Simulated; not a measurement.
# PdZn, a composed functional: a self-consistent calculation at fixed positions

Program: an electronic-structure code (development build), plane waves with its own PAW datasets. The cell is a known structure type with other elements put in, then strained and with its atoms displaced. It was generated, and needn't be a real material.

## Input

Lengths are in Å, energies in eV and positions fractional. Keys for the starting density, mixing and convergence are left out.

```yaml
crystal:
  lattice:
    - [2.901477, -0.034204, 0.001978]
    - [-0.034204, 2.917093, 0.036121]
    - [0.002424, 0.044268, 3.446033]
  atoms:
    - { symbol: Pd, position: [0.052039, 0.015214, 0.012173] }
    - { symbol: Zn, position: [0.467281, 0.457277, 0.516017] }
kpoints:
  mp_grid: { grid: [6, 6, 5], shift: [0.5, 0.5, 0.5] }
magnetization:
  spin_polarized: false
scf:
  occupations: { method: fermi_dirac }
  lower_state_search: "off"
hamiltonian:
  pseudopotentials: { kind: paw }
  xc:
    exchange: { pbe: { weight: 1.0, kappa: 1.164, mu: 0.1916 } }
    correlation: pbe
basis:
  ecutwfc: 420
```

## Result

- Free energy: -10265.6575 eV per cell, -5132.8287 eV per atom (its zero depends on the PAW datasets)
- Energy extrapolated to zero smearing: -10265.6497 eV per cell
- Valence electrons: 30
- k-points at the start of the run: 90
- Spin: not polarised

Electrons near each atom are the smooth valence density's integral over a sphere (radii in Å: Pd 1.40, Zn 1.40). The spheres may overlap, only waves up to 11 Å⁻¹ are summed, and the values aren't ionic charges.

| Atom | Electrons |
|---|---|
| Pd 1 | 17.40 |
| Zn 2 | 11.42 |

Long-wave Fourier components of the smooth valence density, as its integral over the cell times exp(-iG·r), in electrons:

| h k l | d, Å | Re | Im |
|---|---|---|---|
| 0 0 1 | 3.445 | 3.84 | -0.07 |
| 0 1 0 | 2.916 | 3.33 | -3.31 |
| 1 0 0 | 2.901 | 2.63 | -5.36 |
| 0 1 1 | 2.254 | 15.5 | -0.32 |
| 1 0 1 | 2.221 | 14.7 | -2.62 |
| 1 0 -1 | 2.217 | 14.8 | -0.03 |
| 0 1 -1 | 2.199 | 14.8 | 2.31 |
| 1 -1 0 | 2.081 | 14.2 | -2.21 |
| 1 1 0 | 2.033 | 12.6 | -0.16 |
| 1 -1 -1 | 1.795 | 0.31 | -1.18 |
| 1 -1 1 | 1.768 | 0.09 | -0.89 |
| 1 1 1 | 1.765 | -0.05 | -4.97 |
| 1 1 -1 | 1.736 | 0.75 | -5.04 |
| 0 0 2 | 1.723 | 11.1 | -1.99 |

This state isn't known to be the ground state.
